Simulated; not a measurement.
# SnTiPt, PBE: a self-consistent calculation at fixed positions

Program: an electronic-structure code (development build), plane waves with its own PAW datasets. The cell matches entry 1522660 of the Crystallography Open Database, at 1.044 times its volume per atom.

## Input

Lengths are in Å, energies in eV and positions fractional. Keys for the starting density, mixing and convergence are left out.

```yaml
crystal:
  lattice:
    - [0.0, 3.124677, 3.124677]
    - [3.124677, 0.0, 3.124677]
    - [3.124677, 3.124677, 0.0]
  atoms:
    - { symbol: Sn, position: [0.5, 0.5, 0.5] }
    - { symbol: Ti, position: [0.0, 0.0, 0.0] }
    - { symbol: Pt, position: [0.25, 0.25, 0.25] }
kpoints:
  mp_grid: { grid: [5, 5, 5], shift: [0.0, 0.0, 0.0] }
magnetization:
  spin_polarized: false
scf:
  occupations: { method: fermi_dirac }
  lower_state_search: "off"
hamiltonian:
  pseudopotentials: { kind: paw }
  xc: pbe
basis:
  ecutwfc: 420
```

## Result

- Free energy: -21049.3561 eV per cell, -7016.4520 eV per atom (its zero depends on the PAW datasets)
- Energy extrapolated to zero smearing: -21049.3544 eV per cell
- Valence electrons: 44
- k-points at the start of the run: 10
- Spin: not polarised

Electrons near each atom are the smooth valence density's integral over a sphere (radii in Å: Sn 1.40, Ti 1.40, Pt 1.40). The spheres may overlap, only waves up to 11 Å⁻¹ are summed, and the values aren't ionic charges.

| Atom | Electrons |
|---|---|
| Sn 1 | 12.43 |
| Ti 2 | 10.78 |
| Pt 3 | 17.22 |

Long-wave Fourier components of the smooth valence density, as the integral over the cell of the density times exp(-iG·r), in electrons:

| h k l | d, Å | Re | Im |
|---|---|---|---|
| 0 0 1 | 3.608 | -1.14 | -12.6 |
| 0 1 0 | 3.608 | -1.14 | -12.6 |
| 1 0 0 | 3.608 | -1.14 | -12.6 |
| 1 1 1 | 3.608 | -1.14 | 12.6 |
| 0 1 1 | 3.125 | 4.64 | 0.00 |
| 1 0 1 | 3.125 | 4.64 | 0.00 |
| 1 1 0 | 3.125 | 4.64 | 0.00 |
| 0 1 -1 | 2.209 | 18.8 | 0.00 |
| 1 0 -1 | 2.209 | 18.8 | 0.00 |
| 1 1 2 | 2.209 | 18.8 | 0.00 |
| 1 -1 0 | 2.209 | 18.8 | 0.00 |
| 1 2 1 | 2.209 | 18.8 | 0.00 |
| 2 1 1 | 2.209 | 18.8 | 0.00 |
| 1 1 -1 | 1.884 | -0.34 | -5.55 |

This state isn't known to be the ground state.
